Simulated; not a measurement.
# OZnLi, r2SCAN: a self-consistent calculation at fixed positions

Program: an electronic-structure code (development build), plane waves with its own PAW datasets. The cell is a known structure type with other elements put in, then strained and with its atoms displaced. It was generated, and needn't be a real material.

## Input

Lengths are in Å, energies in eV and positions fractional. Keys for the starting density, mixing and convergence are left out.

```yaml
crystal:
  lattice:
    - [0.000474, 2.466577, 2.462711]
    - [2.469604, 0.002364, 2.460821]
    - [2.465423, 2.460507, 0.006545]
  atoms:
    - { symbol: O, position: [0.939808, 0.054207, 0.995804] }
    - { symbol: Zn, position: [0.721046, 0.728184, 0.773848] }
    - { symbol: Li, position: [0.295257, 0.210669, 0.208165] }
kpoints:
  mp_grid: { grid: [6, 6, 6], shift: [0.5, 0.0, 0.5] }
magnetization:
  spin_polarized: false
scf:
  occupations: { method: fermi_dirac }
  lower_state_search: "off"
hamiltonian:
  pseudopotentials: { kind: paw }
  xc: r2scan
basis:
  ecutwfc: 500
```

## Result

- Free energy: -4099.0295 eV per cell, -1366.3432 eV per atom (its zero depends on the PAW datasets)
- Energy extrapolated to zero smearing: -4099.0203 eV per cell
- Valence electrons: 21
- k-points at the start of the run: 108
- Spin: not polarised

Electrons near each atom are the smooth valence density's integral over a sphere (radii in Å: O 0.95, Zn 1.40, Li 1.40). The spheres may overlap, only waves up to 11 Å⁻¹ are summed, and the values aren't ionic charges.

| Atom | Electrons |
|---|---|
| O 1 | 5.71 |
| Zn 2 | 11.54 |
| Li 3 | 3.74 |

Long-wave Fourier components of the smooth valence density, as its integral over the cell times exp(-iG·r), in electrons:

| h k l | d, Å | Re | Im |
|---|---|---|---|
| 1 1 1 | 2.847 | 5.26 | -6.03 |
| 1 0 0 | 2.847 | 1.98 | 7.92 |
| 0 1 0 | 2.844 | 3.40 | 4.90 |
| 0 0 1 | 2.837 | 6.00 | 6.44 |
| 0 1 1 | 2.467 | -5.26 | -1.93 |
| 1 0 1 | 2.462 | -5.60 | 1.33 |
| 1 1 0 | 2.458 | -4.91 | -2.13 |
| 1 -1 0 | 1.744 | 8.71 | 1.15 |
| 1 2 1 | 1.743 | 9.01 | 1.69 |
| 2 1 1 | 1.743 | 8.89 | 2.92 |
| 1 1 2 | 1.742 | 9.33 | 0.97 |
| 1 0 -1 | 1.740 | 8.80 | 1.98 |
| 0 1 -1 | 1.737 | 9.09 | 0.73 |
| 0 2 1 | 1.488 | 1.14 | -5.00 |

This state isn't known to be the ground state.
